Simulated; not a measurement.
# I6AuO2, r2SCAN: a self-consistent calculation at fixed positions

Program: an electronic-structure code (development build), plane waves with its own PAW datasets. The cell is a known structure type with other elements put in, at an estimated volume. It was generated, and needn't be a real material.

## Input

Lengths are in Å, energies in eV and positions fractional. Keys for the starting density, mixing and convergence are left out.

```yaml
crystal:
  lattice:
    - [7.068061, 0.0, 0.0]
    - [-1.492974, 6.967064, 0.0]
    - [-0.079247, -1.456982, 7.02267]
  atoms:
    - { symbol: I, position: [0.306, 0.951, 0.202] }
    - { symbol: I, position: [0.694, 0.049, 0.798] }
    - { symbol: Au, position: [0.0, 0.0, 0.0] }
    - { symbol: I, position: [0.227, 0.318, 0.909] }
    - { symbol: I, position: [0.773, 0.682, 0.091] }
    - { symbol: O, position: [0.459, 0.569, 0.448] }
    - { symbol: O, position: [0.541, 0.431, 0.552] }
    - { symbol: I, position: [0.083, 0.764, 0.679] }
    - { symbol: I, position: [0.917, 0.236, 0.321] }
kpoints:
  mp_grid: { grid: [3, 3, 3], shift: [0.0, 0.5, 0.0] }
magnetization:
  spin_polarized: false
scf:
  occupations: { method: fermi_dirac }
  lower_state_search: "off"
hamiltonian:
  pseudopotentials: { kind: paw }
  xc: r2scan
basis:
  ecutwfc: 500
```

## Result

- Free energy: -59459.2691 eV per cell, -6606.5855 eV per atom (its zero depends on the PAW datasets)
- Energy extrapolated to zero smearing: -59459.0359 eV per cell
- Valence electrons: 133
- k-points at the start of the run: 14
- Spin: not polarised

Electrons near each atom are the smooth valence density's integral over a sphere (radii in Å: I 1.40, Au 1.40, O 0.95). The spheres may overlap, only waves up to 11 Å⁻¹ are summed, and the values aren't ionic charges.

| Atom | Electrons |
|---|---|
| I 1 | 14.97 |
| I 2 | 14.97 |
| Au 3 | 17.90 |
| I 4 | 14.97 |
| I 5 | 14.97 |
| O 6 | 5.30 |
| O 7 | 5.30 |
| I 8 | 14.96 |
| I 9 | 14.96 |

Long-wave Fourier components of the smooth valence density, as its integral over the cell times exp(-iG·r), in electrons:

| h k l | d, Å | Re | Im |
|---|---|---|---|
| 0 0 1 | 7.023 | 27.8 | 0.00 |
| 1 0 0 | 6.901 | 26.3 | 0.00 |
| 0 1 0 | 6.822 | 25.6 | 0.00 |
| 0 1 -1 | 5.481 | 24.3 | 0.00 |
| 1 -1 0 | 5.479 | 19.0 | 0.00 |
| 1 0 -1 | 5.062 | 14.1 | 0.00 |
| 1 0 1 | 4.793 | 16.8 | 0.00 |
| 1 -1 1 | 4.595 | 22.0 | 0.00 |
| 0 1 1 | 4.461 | 19.2 | 0.00 |
| 1 1 0 | 4.400 | 13.6 | 0.00 |
| 1 -1 -1 | 4.088 | 28.0 | 0.00 |
| 1 1 -1 | 4.042 | 24.5 | 0.00 |
| 0 0 2 | 3.511 | -3.15 | 0.00 |
| 1 1 1 | 3.478 | -61.7 | 0.00 |

This state isn't known to be the ground state.
